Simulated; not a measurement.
# TbGe2Co2, r2SCAN: a self-consistent calculation at fixed positions

Program: an electronic-structure code (development build), plane waves with its own PAW datasets. The cell is disordered. It was generated, and needn't be a real material.

## Input

Lengths are in Å, energies in eV and positions fractional. Keys for the starting density, mixing and convergence are left out.

```yaml
crystal:
  lattice:
    - [4.630181, -0.684591, -0.722352]
    - [-0.565566, 4.288237, -0.269288]
    - [0.016729, 1.042399, 4.274859]
  atoms:
    - { symbol: Tb, position: [0.063414, 0.357657, 0.330423] }
    - { symbol: Ge, position: [0.611527, 0.783961, 0.190965] }
    - { symbol: Ge, position: [0.87764, 0.765579, 0.698096] }
    - { symbol: Co, position: [0.492448, 0.288194, 0.974614] }
    - { symbol: Co, position: [0.409177, 0.908193, 0.603266] }
kpoints:
  mp_grid: { grid: [4, 4, 4], shift: [0.5, 0.5, 0.5] }
magnetization:
  spin_polarized: false
scf:
  occupations: { method: fermi_dirac }
hamiltonian:
  pseudopotentials: { kind: paw }
  xc: r2scan
basis:
  ecutwfc: 500
```

## Result

- Free energy: -28819.4904 eV per cell, -5763.8981 eV per atom (its zero depends on the PAW datasets)
- Energy extrapolated to zero smearing: -28819.3904 eV per cell
- Valence electrons: 81
- k-points at the start of the run: 32
- Spin: not polarised

Electrons near each atom are the smooth valence density's integral over a sphere (radii in Å: Tb 1.40, Ge 1.40, Co 1.39). The spheres may overlap, only waves up to 11 Å⁻¹ are summed, and the values aren't ionic charges.

| Atom | Electrons |
|---|---|
| Tb 1 | 16.90 |
| Ge 2 | 13.43 |
| Ge 3 | 13.22 |
| Co 4 | 16.69 |
| Co 5 | 16.82 |

Long-wave Fourier components of the smooth valence density, as its integral over the cell times exp(-iG·r), in electrons:

| h k l | d, Å | Re | Im |
|---|---|---|---|
| 1 0 0 | 4.526 | -14.1 | 1.17 |
| 0 0 1 | 4.290 | -3.77 | -1.41 |
| 0 1 0 | 4.146 | 3.25 | 5.02 |
| 1 -1 0 | 3.499 | -0.38 | 1.94 |
| 1 0 -1 | 3.358 | -14.6 | 12.3 |
| 0 1 1 | 3.203 | -18.6 | -1.55 |
| 1 -1 -1 | 3.064 | -11.3 | -10.9 |
| 1 0 1 | 2.916 | -14.1 | 2.97 |
| 0 1 -1 | 2.800 | 2.62 | -23.3 |
| 1 1 0 | 2.749 | -24.9 | -2.67 |
| 1 -1 1 | 2.458 | 34.7 | -12.3 |
| 1 1 1 | 2.318 | -1.47 | 22.4 |
| 1 1 -1 | 2.311 | 19.0 | 10.6 |
| 2 0 0 | 2.263 | 22.7 | 4.33 |

This state isn't known to be the ground state.
